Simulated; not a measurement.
# La2Pt4, a composed functional: a self-consistent calculation at fixed positions

Program: an electronic-structure code (development build), plane waves with its own PAW datasets. The cell is a slab in vacuum. It was generated, and needn't be a real material.

## Input

Lengths are in Å, energies in eV and positions fractional. Keys for the starting density, mixing and convergence are left out.

```yaml
crystal:
  lattice:
    - [5.340252, 0.0, 0.0]
    - [2.654118, -4.632769, 0.0]
    - [0.0, 0.0, 19.65131591]
  atoms:
    - { symbol: La, position: [0.1812, 0.2173, 0.50960664] }
    - { symbol: La, position: [0.525386, 0.533656, 0.56745899] }
    - { symbol: Pt, position: [0.706848, 0.667699, 0.43673891] }
    - { symbol: Pt, position: [0.887746, 0.812698, 0.5371306] }
    - { symbol: Pt, position: [0.161342, 0.695595, 0.43708607] }
    - { symbol: Pt, position: [0.715389, 0.201755, 0.43254101] }
kpoints:
  mp_grid: { grid: [4, 4, 1], shift: [0.0, 0.0, 0.0] }
magnetization:
  spin_polarized: false
scf:
  occupations: { method: fermi_dirac }
  lower_state_search: "off"
hamiltonian:
  pseudopotentials: { kind: paw }
  xc: { exchange: { rpbe: 0.53, rpw86: 0.47 }, correlation: vwn5 }
efield:
  axis: 3
  dipole_correction: true
  amplitude: -0.129
basis:
  ecutwfc: 420
```

## Result

- Free energy: -63333.0265 eV per cell, -10555.5044 eV per atom (its zero depends on the PAW datasets)
- Energy extrapolated to zero smearing: -63332.9896 eV per cell
- Valence electrons: 94
- k-points at the start of the run: 10
- Spin: not polarised

Electrons near each atom are the smooth valence density's integral over a sphere (radii in Å: La 1.40, Pt 1.40). The spheres may overlap, only waves up to 11 Å⁻¹ are summed, and the values aren't ionic charges.

| Atom | Electrons |
|---|---|
| La 1 | 8.47 |
| La 2 | 8.35 |
| Pt 3 | 17.31 |
| Pt 4 | 17.38 |
| Pt 5 | 17.35 |
| Pt 6 | 17.16 |

Long-wave Fourier components of the smooth valence density, as its integral over the cell times exp(-iG·r), in electrons:

| h k l | d, Å | Re | Im |
|---|---|---|---|
| 0 0 1 | 19.651 | -86.7 | -11.9 |
| 0 0 2 | 9.826 | 66.8 | 20.9 |
| 0 0 3 | 6.550 | -40.1 | -25.0 |
| 0 0 4 | 4.913 | 12.8 | 23.3 |
| 1 0 0 | 4.634 | 7.92 | 20.1 |
| 0 1 0 | 4.633 | -7.34 | 20.5 |
| 1 1 0 | 4.620 | 7.64 | 15.6 |
| 1 0 1 | 4.510 | -4.01 | -18.2 |
| 1 0 -1 | 4.510 | -12.1 | -18.2 |
| 0 1 1 | 4.509 | 7.29 | -17.4 |
| 0 1 -1 | 4.509 | 5.29 | -20.7 |
| 1 1 1 | 4.497 | -4.98 | -18.0 |
| 1 1 -1 | 4.497 | -7.39 | -11.1 |
| 1 0 2 | 4.191 | 1.40 | 12.6 |

This state isn't known to be the ground state.
